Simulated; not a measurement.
# WC, a composed functional: a self-consistent calculation at fixed positions

Program: an electronic-structure code (development build), plane waves with its own PAW datasets. The cell matches entry 2102286 of the Crystallography Open Database, at 1.013 times its volume per atom.

## Input

Lengths are in Å, energies in eV and positions fractional. Keys for the starting density, mixing and convergence are left out.

```yaml
crystal:
  lattice:
    - [2.91359963, 0.0, 0.0]
    - [-1.45679982, 2.52325482, 0.0]
    - [0.0, 0.0, 2.84198502]
  atoms:
    - { symbol: W, position: [0.0, 0.0, 0.0] }
    - { symbol: C, position: [0.66667, 0.33333, 0.5] }
kpoints:
  mp_grid: { grid: [7, 7, 6], shift: [0.0, 0.0, 0.0] }
magnetization:
  spin_polarized: false
scf:
  occupations: { method: fermi_dirac }
  lower_state_search: "off"
hamiltonian:
  pseudopotentials: { kind: paw }
  xc: { exchange: rpw86, correlation: none }
basis:
  ecutwfc: 420
```

## Result

- Free energy: -10583.6691 eV per cell, -5291.8345 eV per atom (its zero depends on the PAW datasets)
- Energy extrapolated to zero smearing: -10583.6620 eV per cell
- Valence electrons: 18
- k-points at the start of the run: 32
- Spin: not polarised

Electrons near each atom are the smooth valence density's integral over a sphere (radii in Å: W 1.40, C 1.06). The spheres may overlap, only waves up to 11 Å⁻¹ are summed, and the values aren't ionic charges.

| Atom | Electrons |
|---|---|
| W 1 | 12.92 |
| C 2 | 4.16 |

Long-wave Fourier components of the smooth valence density, as its integral over the cell times exp(-iG·r), in electrons:

| h k l | d, Å | Re | Im |
|---|---|---|---|
| 0 0 1 | 2.842 | 4.57 | 0.00 |
| 0 1 0 | 2.523 | 4.84 | -1.69 |
| 1 0 0 | 2.523 | 4.84 | 1.69 |
| 1 -1 0 | 2.523 | 4.84 | -1.69 |
| 0 1 1 | 1.887 | 3.96 | 0.99 |
| 0 1 -1 | 1.887 | 3.96 | 0.99 |
| 1 0 1 | 1.887 | 3.96 | -0.99 |
| 1 0 -1 | 1.887 | 3.96 | -0.99 |
| 1 -1 1 | 1.887 | 3.96 | 0.99 |
| 1 -1 -1 | 1.887 | 3.96 | 0.99 |
| 1 1 0 | 1.457 | 2.09 | 0.00 |
| 2 -1 0 | 1.457 | 2.09 | 0.00 |
| 1 -2 0 | 1.457 | 2.09 | 0.00 |
| 0 0 2 | 1.421 | 1.91 | 0.00 |

This state isn't known to be the ground state.
